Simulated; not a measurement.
# Si8Pt2Yb2, r2SCAN: a self-consistent calculation at fixed positions

Program: an electronic-structure code (development build), plane waves with its own PAW datasets. The cell is a known structure type with other elements put in, then strained and with its atoms displaced. It was generated, and needn't be a real material.

## Input

Lengths are in Å, energies in eV and positions fractional. Keys for the starting density, mixing and convergence are left out.

```yaml
crystal:
  lattice:
    - [3.799675, 0.024581, -0.018474]
    - [1.854076, -7.424853, 0.040785]
    - [0.031238, 0.045434, -6.863378]
  atoms:
    - { symbol: Si, position: [0.495759, 0.00371, 0.987497] }
    - { symbol: Si, position: [0.462522, 0.007487, 0.49432] }
    - { symbol: Pt, position: [0.775344, 0.456772, 0.747991] }
    - { symbol: Pt, position: [0.25582, 0.53201, 0.248734] }
    - { symbol: Si, position: [0.292318, 0.364139, 0.940544] }
    - { symbol: Si, position: [0.682685, 0.656339, 0.46491] }
    - { symbol: Si, position: [0.67723, 0.61335, 0.055703] }
    - { symbol: Si, position: [0.295305, 0.363583, 0.533031] }
    - { symbol: Yb, position: [0.123357, 0.750832, 0.734437] }
    - { symbol: Yb, position: [0.89276, 0.277409, 0.254383] }
    - { symbol: Si, position: [0.930104, 0.13878, 0.754523] }
    - { symbol: Si, position: [0.034758, 0.864091, 0.267989] }
kpoints:
  mp_grid: { grid: [5, 3, 3], shift: [0.0, 0.5, 0.0] }
magnetization:
  spin_polarized: false
scf:
  occupations: { method: fermi_dirac }
  lower_state_search: standard
hamiltonian:
  pseudopotentials: { kind: paw }
  xc: r2scan
basis:
  ecutwfc: 500
```

## Result

- Free energy: -57798.6944 eV per cell, -4816.5579 eV per atom (its zero depends on the PAW datasets)
- Energy extrapolated to zero smearing: -57798.5872 eV per cell
- Valence electrons: 116
- k-points at the start of the run: 23
- Spin: not polarised

Electrons near each atom are the smooth valence density's integral over a sphere (radii in Å: Si 1.40, Pt 1.40, Yb 1.40). The spheres may overlap, only waves up to 11 Å⁻¹ are summed, and the values aren't ionic charges.

| Atom | Electrons |
|---|---|
| Si 1 | 3.12 |
| Si 2 | 3.25 |
| Pt 3 | 17.70 |
| Pt 4 | 17.76 |
| Si 5 | 3.80 |
| Si 6 | 3.68 |
| Si 7 | 3.84 |
| Si 8 | 3.83 |
| Yb 9 | 22.24 |
| Yb 10 | 22.38 |
| Si 11 | 3.43 |
| Si 12 | 3.28 |

Long-wave Fourier components of the smooth valence density, as its integral over the cell times exp(-iG·r), in electrons:

| h k l | d, Å | Re | Im |
|---|---|---|---|
| 0 1 0 | 7.436 | -33.4 | -1.14 |
| 0 0 1 | 6.863 | -3.37 | 0.07 |
| 0 1 -1 | 5.077 | 27.4 | -6.01 |
| 0 1 1 | 5.010 | -28.1 | 2.00 |
| 0 2 0 | 3.718 | -10.7 | 7.95 |
| 1 0 0 | 3.692 | 26.4 | -1.85 |
| 1 1 0 | 3.670 | 22.3 | -3.63 |
| 0 0 2 | 3.431 | -54.4 | -2.17 |
| 0 2 -1 | 3.287 | 6.53 | 1.19 |
| 1 0 1 | 3.268 | -1.71 | 2.05 |
| 0 2 1 | 3.251 | -0.79 | -2.29 |
| 1 1 1 | 3.244 | -5.44 | 1.70 |
| 1 0 -1 | 3.235 | -1.82 | -0.07 |
| 1 1 -1 | 3.229 | 3.21 | -2.88 |

This state isn't known to be the ground state.
